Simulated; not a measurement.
# Rh3YbB, LDA: a self-consistent calculation at fixed positions

Program: an electronic-structure code (development build), plane waves with its own PAW datasets. The cell is a known structure type with other elements put in, at an estimated volume. It was generated, and needn't be a real material.

## Input

Lengths are in Å, energies in eV and positions fractional. Keys for the starting density, mixing and convergence are left out.

```yaml
crystal:
  lattice:
    - [4.05986742, 0.0, 0.0]
    - [0.0, 4.05986742, 0.0]
    - [0.0, 0.0, 4.05986742]
  atoms:
    - { symbol: Rh, position: [0.0, 0.5, 0.5] }
    - { symbol: Rh, position: [0.5, 0.0, 0.5] }
    - { symbol: Rh, position: [0.5, 0.5, 0.0] }
    - { symbol: Yb, position: [0.0, 0.0, 0.0] }
    - { symbol: B, position: [0.5, 0.5, 0.5] }
kpoints:
  mp_grid: { grid: [5, 5, 5], shift: [0.0, 0.0, 0.0] }
magnetization:
  spin_polarized: false
scf:
  occupations: { method: fermi_dirac }
  lower_state_search: "off"
hamiltonian:
  pseudopotentials: { kind: paw }
  xc: lda
basis:
  ecutwfc: 420
```

## Result

- Free energy: -32549.4402 eV per cell, -6509.8880 eV per atom (its zero depends on the PAW datasets)
- Energy extrapolated to zero smearing: -32549.2779 eV per cell
- Valence electrons: 78
- k-points at the start of the run: 10
- Spin: not polarised

Electrons near each atom are the smooth valence density's integral over a sphere (radii in Å: Rh 1.40, Yb 1.40, B 1.15). The spheres may overlap, only waves up to 11 Å⁻¹ are summed, and the values aren't ionic charges.

| Atom | Electrons |
|---|---|
| Rh 1 | 16.65 |
| Rh 2 | 16.65 |
| Rh 3 | 16.65 |
| Yb 4 | 22.31 |
| B 5 | 3.77 |

Long-wave Fourier components of the smooth valence density, as its integral over the cell times exp(-iG·r), in electrons:

| h k l | d, Å | Re | Im |
|---|---|---|---|
| 0 0 1 | 4.060 | 4.09 | 0.00 |
| 0 1 0 | 4.060 | 4.09 | 0.00 |
| 1 0 0 | 4.060 | 4.09 | 0.00 |
| 0 1 1 | 2.871 | 6.92 | 0.00 |
| 0 1 -1 | 2.871 | 6.92 | 0.00 |
| 1 0 1 | 2.871 | 6.92 | 0.00 |
| 1 0 -1 | 2.871 | 6.92 | 0.00 |
| 1 1 0 | 2.871 | 6.92 | 0.00 |
| 1 -1 0 | 2.871 | 6.92 | 0.00 |
| 1 1 1 | 2.344 | 37.7 | 0.00 |
| 1 1 -1 | 2.344 | 37.7 | 0.00 |
| 1 -1 1 | 2.344 | 37.7 | 0.00 |
| 1 -1 -1 | 2.344 | 37.7 | 0.00 |
| 0 0 2 | 2.030 | 32.9 | 0.00 |

This state isn't known to be the ground state.
